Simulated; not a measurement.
# Si2ErCo2Pr2Ti2S2O5, PBE: a self-consistent calculation at fixed positions

Program: an electronic-structure code (development build), plane waves with its own PAW datasets. The cell is a stack of two films. It was generated, and needn't be a real material.

## Input

Lengths are in Å, energies in eV and positions fractional. Keys for the starting density, mixing and convergence are left out.

```yaml
crystal:
  lattice:
    - [3.956523, 0.017552, -0.036554]
    - [-0.017552, -3.816402, -0.065012]
    - [-0.162683, 0.289332, 18.079405]
  atoms:
    - { symbol: Si, position: [0.158005, 0.925296, 0.170829] }
    - { symbol: Si, position: [0.161381, 0.936541, 0.038521] }
    - { symbol: Er, position: [0.659434, 0.421929, 0.101795] }
    - { symbol: Co, position: [0.160004, 0.407743, 0.248947] }
    - { symbol: Co, position: [0.646307, 0.915824, 0.244072] }
    - { symbol: Pr, position: [0.348301, 0.743337, 0.697605] }
    - { symbol: Pr, position: [0.861192, 0.234992, 0.920129] }
    - { symbol: Ti, position: [0.859431, 0.254659, 0.373274] }
    - { symbol: Ti, position: [0.851678, 0.262989, 0.58101] }
    - { symbol: S, position: [0.358293, 0.758781, 0.868825] }
    - { symbol: S, position: [0.852086, 0.248237, 0.74725] }
    - { symbol: O, position: [0.855483, 0.754163, 0.348764] }
    - { symbol: O, position: [0.361897, 0.260686, 0.349391] }
    - { symbol: O, position: [0.86702, 0.739113, 0.606597] }
    - { symbol: O, position: [0.369571, 0.254459, 0.604765] }
    - { symbol: O, position: [0.863456, 0.25247, 0.476915] }
kpoints:
  mp_grid: { grid: [5, 5, 1], shift: [0.0, 0.5, 0.5] }
magnetization:
  spin_polarized: false
scf:
  occupations: { method: fermi_dirac }
  lower_state_search: "off"
hamiltonian:
  pseudopotentials: { kind: paw }
  xc: pbe
basis:
  ecutwfc: 420
```

## Result

- Free energy: -47134.9019 eV per cell, -2945.9314 eV per atom (its zero depends on the PAW datasets)
- Energy extrapolated to zero smearing: -47134.0909 eV per cell
- Valence electrons: 156
- k-points at the start of the run: 13
- Spin: not polarised

Electrons near each atom are the smooth valence density's integral over a sphere (radii in Å: Si 1.40, Er 1.40, Co 1.39, Pr 1.40, Ti 1.40, S 1.32, O 0.95). The spheres may overlap, only waves up to 11 Å⁻¹ are summed, and the values aren't ionic charges.

| Atom | Electrons |
|---|---|
| Si 1 | 3.68 |
| Si 2 | 3.38 |
| Er 3 | 20.04 |
| Co 4 | 16.63 |
| Co 5 | 16.55 |
| Pr 6 | 10.38 |
| Pr 7 | 10.43 |
| Ti 8 | 11.65 |
| Ti 9 | 11.66 |
| S 10 | 5.35 |
| S 11 | 5.39 |
| O 12 | 5.65 |
| O 13 | 5.62 |
| O 14 | 5.72 |
| O 15 | 5.68 |
| O 16 | 5.66 |

Long-wave Fourier components of the smooth valence density, as its integral over the cell times exp(-iG·r), in electrons:

| h k l | d, Å | Re | Im |
|---|---|---|---|
| 0 0 1 | 18.070 | -6.16 | -28.6 |
| 0 0 2 | 9.035 | -24.1 | -14.8 |
| 0 0 3 | 6.023 | 13.3 | 21.5 |
| 0 0 4 | 4.517 | -13.3 | -8.26 |
| 1 0 0 | 3.956 | 6.07 | 27.4 |
| 1 0 -1 | 3.879 | -23.3 | -2.25 |
| 1 0 1 | 3.850 | -3.12 | 2.19 |
| 0 1 0 | 3.815 | -11.9 | -28.6 |
| 0 1 -1 | 3.758 | 2.82 | 0.41 |
| 0 1 1 | 3.708 | -16.0 | 13.2 |
| 1 0 -2 | 3.649 | 3.19 | 2.06 |
| 0 0 5 | 3.614 | -8.33 | -6.73 |
| 1 0 2 | 3.599 | 12.8 | 29.1 |
| 0 1 -2 | 3.557 | -6.83 | -28.7 |

This state isn't known to be the ground state.
